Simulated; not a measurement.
# GeCdAg, PBE: a self-consistent calculation at fixed positions

Program: an electronic-structure code (development build), plane waves with its own PAW datasets. The cell is a known structure type with other elements put in, at an estimated volume, with no exact symmetry. It was generated, and needn't be a real material.

## Input

Lengths are in Å, energies in eV and positions fractional. Keys for the starting density, mixing and convergence are left out.

```yaml
crystal:
  lattice:
    - [0.01657154, 2.94309528, 2.93667111]
    - [2.96052548, -0.00359518, 2.95683783]
    - [2.94968101, 2.95241652, 0.0072503]
  atoms:
    - { symbol: Ge, position: [0.006489, 0.964316, 0.009574] }
    - { symbol: Cd, position: [0.484854, 0.493323, 0.508014] }
    - { symbol: Ag, position: [0.258456, 0.254889, 0.252288] }
kpoints:
  mp_grid: { grid: [5, 5, 5], shift: [0.5, 0.5, 0.5] }
magnetization:
  spin_polarized: false
scf:
  occupations: { method: fermi_dirac }
  lower_state_search: "off"
hamiltonian:
  pseudopotentials: { kind: paw }
  xc: pbe
basis:
  ecutwfc: 420
```

## Result

- Free energy: -20138.3088 eV per cell, -6712.7696 eV per atom (its zero depends on the PAW datasets)
- Energy extrapolated to zero smearing: -20138.2981 eV per cell
- Valence electrons: 53
- k-points at the start of the run: 63
- Spin: not polarised

Electrons near each atom are the smooth valence density's integral over a sphere (radii in Å: Ge 1.40, Cd 1.40, Ag 1.40). The spheres may overlap, only waves up to 11 Å⁻¹ are summed, and the values aren't ionic charges.

| Atom | Electrons |
|---|---|
| Ge 1 | 13.14 |
| Cd 2 | 19.12 |
| Ag 3 | 18.72 |

Long-wave Fourier components of the smooth valence density, as its integral over the cell times exp(-iG·r), in electrons:

| h k l | d, Å | Re | Im |
|---|---|---|---|
| 0 1 0 | 3.416 | -4.87 | -12.0 |
| 1 1 1 | 3.410 | -2.86 | 13.6 |
| 0 0 1 | 3.399 | -4.38 | -13.6 |
| 1 0 0 | 3.385 | -4.84 | -15.4 |
| 1 0 1 | 2.950 | 10.4 | 0.47 |
| 0 1 1 | 2.947 | 10.3 | 2.01 |
| 1 1 0 | 2.943 | 10.2 | 4.61 |
| 1 2 1 | 2.092 | 25.5 | 2.67 |
| 0 1 -1 | 2.088 | 25.7 | 2.85 |
| 1 1 2 | 2.087 | 25.9 | -0.16 |
| 1 -1 0 | 2.083 | 25.6 | -1.64 |
| 2 1 1 | 2.079 | 25.6 | 1.05 |
| 1 0 -1 | 2.073 | 25.7 | 1.20 |
| 1 2 2 | 1.782 | -2.53 | -5.60 |

This state isn't known to be the ground state.
